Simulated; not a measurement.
# Rh3SrB, r2SCAN0: a self-consistent calculation at fixed positions

Program: an electronic-structure code (development build), plane waves with its own PAW datasets. The cell is a known structure type with other elements put in, then strained and with its atoms displaced. It was generated, and needn't be a real material.

## Input

Lengths are in Å, energies in eV and positions fractional. Keys for the starting density, mixing and convergence are left out.

```yaml
crystal:
  lattice:
    - [4.407604, 0.074867, -0.010423]
    - [0.074867, 4.221902, -0.102137]
    - [-0.010423, -0.102137, 4.330414]
  atoms:
    - { symbol: Rh, position: [0.974073, 0.519813, 0.521449], spin: 1.0 }
    - { symbol: Rh, position: [0.504708, 0.955725, 0.487217], spin: 1.0 }
    - { symbol: Rh, position: [0.494079, 0.520752, 0.014155], spin: 1.0 }
    - { symbol: Sr, position: [0.010673, 0.981648, 0.996829], spin: 0.0 }
    - { symbol: B, position: [0.517446, 0.515622, 0.517054], spin: 0.0 }
kpoints:
  mp_grid: { grid: [4, 4, 4], shift: [0, 0, 0] }
magnetization:
  spin_polarized: true
scf:
  occupations: { method: gaussian, width: 0.1441 }
hamiltonian:
  pseudopotentials: { kind: paw }
  xc: r2scan0
basis:
  ecutwfc: 500
```

## Result

- Free energy: -22953.8104 eV per cell, -4590.7621 eV per atom (its zero depends on the PAW datasets)
- Energy extrapolated to zero smearing: -22953.8103 eV per cell
- Valence electrons: 64
- k-points at the start of the run: 36
- Spin: collinear
- Total spin moment of the cell: about 1.7 μB

Electrons near each atom are the smooth valence density's integral over a sphere (radii in Å: Rh 1.40, Sr 1.40, B 1.15). The spheres may overlap, only waves up to 11 Å⁻¹ are summed, and the values aren't ionic charges. The spin moments are the program's own, from other spheres that don't overlap.

| Atom | Electrons | Spin moment, μB |
|---|---|---|
| Rh 1 | 16.38 | 0.52 |
| Rh 2 | 16.51 | 0.50 |
| Rh 3 | 16.34 | 0.69 |
| Sr 4 | 8.22 | -0.03 |
| B 5 | 3.38 | -0.08 |

Long-wave Fourier components of the smooth valence density, as its integral over the cell times exp(-iG·r), in electrons:

| h k l | d, Å | Re | Im |
|---|---|---|---|
| 1 0 0 | 4.406 | -9.12 | 1.92 |
| 0 0 1 | 4.327 | -8.81 | -0.11 |
| 0 1 0 | 4.216 | -9.19 | 8.05 |
| 1 1 0 | 3.100 | -4.58 | -4.34 |
| 0 1 -1 | 3.094 | -4.59 | -1.18 |
| 1 0 -1 | 3.092 | -4.38 | -6.29 |
| 1 0 1 | 3.082 | -4.88 | 0.25 |
| 1 -1 0 | 2.995 | -4.07 | 1.16 |
| 0 1 1 | 2.950 | -4.25 | -3.86 |
| 1 1 -1 | 2.566 | 30.2 | 3.41 |
| 1 -1 1 | 2.500 | 29.1 | -0.43 |
| 1 1 1 | 2.476 | 28.6 | 1.02 |
| 1 -1 -1 | 2.427 | 26.8 | 1.71 |
| 2 0 0 | 2.203 | 26.1 | 2.12 |

This state isn't known to be the ground state.
